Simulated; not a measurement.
# Lu2I2O2, PBE: a self-consistent calculation at fixed positions

Program: an electronic-structure code (development build), plane waves with its own PAW datasets. The cell is strained, with displaced atoms. It was generated, and needn't be a real material.

## Input

Lengths are in Å, energies in eV and positions fractional. Keys for the starting density, mixing and convergence are left out.

```yaml
crystal:
  lattice:
    - [3.867166, 0.072158, 0.08743]
    - [0.072158, 3.794043, 0.078129]
    - [0.208214, 0.186064, 9.094593]
  atoms:
    - { symbol: Lu, position: [0.757664, 0.750274, 0.390735] }
    - { symbol: Lu, position: [0.237827, 0.275118, 0.620991] }
    - { symbol: I, position: [0.256326, 0.263011, 0.169928] }
    - { symbol: I, position: [0.737949, 0.758818, 0.828229] }
    - { symbol: O, position: [0.727633, 0.273522, 0.492666] }
    - { symbol: O, position: [0.244554, 0.729741, 0.49875] }
kpoints:
  mp_grid: { grid: [5, 5, 2], shift: [0.0, 0.5, 0.5] }
magnetization:
  spin_polarized: false
scf:
  occupations: { method: fermi_dirac }
  lower_state_search: "off"
hamiltonian:
  pseudopotentials: { kind: paw }
  xc: pbe
basis:
  ecutwfc: 420
```

## Result

- Free energy: -45635.6498 eV per cell, -7605.9416 eV per atom (its zero depends on the PAW datasets)
- Energy extrapolated to zero smearing: -45635.6498 eV per cell
- Valence electrons: 96
- k-points at the start of the run: 25
- Spin: not polarised

Electrons near each atom are the smooth valence density's integral over a sphere (radii in Å: Lu 1.40, I 1.40, O 0.95). The spheres may overlap, only waves up to 11 Å⁻¹ are summed, and the values aren't ionic charges.

| Atom | Electrons |
|---|---|
| Lu 1 | 23.23 |
| Lu 2 | 23.10 |
| I 3 | 15.15 |
| I 4 | 15.15 |
| O 5 | 5.83 |
| O 6 | 5.83 |

Long-wave Fourier components of the smooth valence density, as its integral over the cell times exp(-iG·r), in electrons:

| h k l | d, Å | Re | Im |
|---|---|---|---|
| 0 0 1 | 9.082 | -31.9 | 1.03 |
| 0 0 2 | 4.541 | 1.42 | 0.00 |
| 1 0 0 | 3.862 | 0.49 | -0.04 |
| 0 1 0 | 3.790 | -4.71 | 0.27 |
| 1 0 1 | 3.612 | 2.66 | -0.97 |
| 0 1 1 | 3.548 | 7.42 | -1.84 |
| 1 0 -1 | 3.499 | -6.43 | -1.11 |
| 0 1 -1 | 3.449 | -0.88 | -0.60 |
| 0 0 3 | 3.027 | -10.0 | -3.29 |
| 1 0 2 | 3.009 | -51.0 | 1.41 |
| 0 1 2 | 2.968 | -51.3 | 6.13 |
| 1 0 -2 | 2.880 | 50.2 | 3.05 |
| 0 1 -2 | 2.854 | 47.4 | -1.41 |
| 1 1 0 | 2.756 | -42.6 | 3.75 |

This state isn't known to be the ground state.
